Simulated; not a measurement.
# Rh3S8P2, a composed functional: a self-consistent calculation at fixed positions

Program: an electronic-structure code (development build), plane waves with its own PAW datasets. The cell is a known structure type with other elements put in, then strained and with its atoms displaced. It was generated, and needn't be a real material.

## Input

Lengths are in Å, energies in eV and positions fractional. Keys for the starting density, mixing and convergence are left out.

```yaml
crystal:
  lattice:
    - [6.570424, 0.347362, 0.120393]
    - [-2.984387, 5.444825, -0.2989]
    - [0.127491, -0.291881, 7.01091]
  atoms:
    - { symbol: Rh, position: [0.461551, 0.993719, 0.020526] }
    - { symbol: Rh, position: [0.009316, 0.467776, 0.022028] }
    - { symbol: Rh, position: [0.502188, 0.514138, 0.989968] }
    - { symbol: S, position: [0.17437, 0.853453, 0.182035] }
    - { symbol: S, position: [0.173594, 0.348385, 0.171751] }
    - { symbol: S, position: [0.624344, 0.795145, 0.194481] }
    - { symbol: S, position: [0.834517, 0.161785, 0.839301] }
    - { symbol: S, position: [0.317152, 0.161234, 0.80693] }
    - { symbol: S, position: [0.802046, 0.627204, 0.82545] }
    - { symbol: P, position: [0.330019, 0.671439, 0.262002] }
    - { symbol: P, position: [0.660716, 0.320429, 0.711991] }
    - { symbol: S, position: [0.340983, 0.640213, 0.587096] }
    - { symbol: S, position: [0.684416, 0.307267, 0.40011] }
kpoints:
  mp_grid: { grid: [3, 3, 3], shift: [0.5, 0.0, 0.5] }
magnetization:
  spin_polarized: false
scf:
  occupations: { method: fermi_dirac, width: 0.0891 }
  lower_state_search: "off"
hamiltonian:
  pseudopotentials: { kind: paw }
  xc: { exchange: r2scan, correlation: pbesol }
basis:
  ecutwfc: 500
```

## Result

- Free energy: -28056.0324 eV per cell, -2158.1563 eV per atom (its zero depends on the PAW datasets)
- Energy extrapolated to zero smearing: -28055.9228 eV per cell
- Valence electrons: 109
- k-points at the start of the run: 14
- Spin: not polarised

Electrons near each atom are the smooth valence density's integral over a sphere (radii in Å: Rh 1.40, S 1.32, P 1.39). The spheres may overlap, only waves up to 11 Å⁻¹ are summed, and the values aren't ionic charges.

| Atom | Electrons |
|---|---|
| Rh 1 | 16.63 |
| Rh 2 | 17.15 |
| Rh 3 | 17.12 |
| S 4 | 6.05 |
| S 5 | 6.45 |
| S 6 | 6.25 |
| S 7 | 5.81 |
| S 8 | 5.57 |
| S 9 | 6.05 |
| P 10 | 6.55 |
| P 11 | 5.74 |
| S 12 | 5.13 |
| S 13 | 5.22 |

Long-wave Fourier components of the smooth valence density, as its integral over the cell times exp(-iG·r), in electrons:

| h k l | d, Å | Re | Im |
|---|---|---|---|
| 0 0 1 | 6.987 | 49.0 | -3.85 |
| 1 0 0 | 5.928 | -19.9 | -4.85 |
| 0 1 0 | 5.579 | -19.2 | -2.08 |
| 1 -1 0 | 5.392 | -17.5 | 3.33 |
| 0 1 -1 | 4.558 | -16.9 | 0.27 |
| 1 0 -1 | 4.536 | 0.55 | -3.70 |
| 1 0 1 | 4.505 | -16.1 | -4.79 |
| 1 -1 1 | 4.439 | 0.37 | 7.45 |
| 0 1 1 | 4.186 | -0.86 | -1.70 |
| 1 -1 -1 | 4.117 | -14.5 | -4.00 |
| 0 0 2 | 3.494 | 21.3 | -4.86 |
| 1 1 0 | 3.395 | -6.41 | -8.79 |
| 2 -1 0 | 3.269 | -8.39 | 5.32 |
| 1 1 -1 | 3.124 | -16.4 | -10.4 |

This state isn't known to be the ground state.
